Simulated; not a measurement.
# YbP, PBE: a self-consistent calculation at fixed positions

Program: an electronic-structure code (development build), plane waves with its own PAW datasets. The cell is a known structure type with other elements put in, then strained and with its atoms displaced. It was generated, and needn't be a real material.

## Input

Lengths are in Å, energies in eV and positions fractional. Keys for the starting density, mixing and convergence are left out.

```yaml
crystal:
  lattice:
    - [-0.097108, 2.764172, 2.596445]
    - [2.669737, 0.015813, 2.483524]
    - [2.714564, 2.696078, -0.029014]
  atoms:
    - { symbol: Yb, position: [0.014194, 0.035107, 0.927604] }
    - { symbol: P, position: [0.380912, 0.535736, 0.515965] }
kpoints:
  mp_grid: { grid: [6, 6, 6], shift: [0.5, 0.5, 0.0] }
magnetization:
  spin_polarized: false
scf:
  occupations: { method: fermi_dirac }
  lower_state_search: "off"
hamiltonian:
  pseudopotentials: { kind: paw }
  xc: pbe
basis:
  ecutwfc: 420
```

## Result

- Free energy: -14551.6244 eV per cell, -7275.8122 eV per atom (its zero depends on the PAW datasets)
- Energy extrapolated to zero smearing: -14551.5646 eV per cell
- Valence electrons: 29
- k-points at the start of the run: 108
- Spin: not polarised

Electrons near each atom are the smooth valence density's integral over a sphere (radii in Å: Yb 1.40, P 1.39). The spheres may overlap, only waves up to 11 Å⁻¹ are summed, and the values aren't ionic charges.

| Atom | Electrons |
|---|---|
| Yb 1 | 22.45 |
| P 2 | 4.98 |

Long-wave Fourier components of the smooth valence density, as its integral over the cell times exp(-iG·r), in electrons:

| h k l | d, Å | Re | Im |
|---|---|---|---|
| 1 0 0 | 3.189 | 15.4 | -3.01 |
| 0 0 1 | 3.083 | 13.0 | 7.57 |
| 1 1 1 | 3.038 | 14.6 | 1.58 |
| 0 1 0 | 3.010 | 14.2 | -3.19 |
| 0 1 1 | 2.737 | 16.4 | 3.09 |
| 1 0 1 | 2.721 | 15.6 | 6.41 |
| 1 1 0 | 2.551 | 14.9 | -3.79 |
| 1 -1 0 | 1.947 | 11.5 | 1.71 |
| 1 0 -1 | 1.918 | 9.73 | -5.66 |
| 1 1 2 | 1.913 | 9.47 | 6.41 |
| 2 1 1 | 1.891 | 11.1 | 0.78 |
| 0 1 -1 | 1.833 | 8.40 | -6.64 |
| 1 2 1 | 1.819 | 10.6 | -0.75 |
| 1 -1 -1 | 1.678 | 9.09 | -2.98 |

This state isn't known to be the ground state.
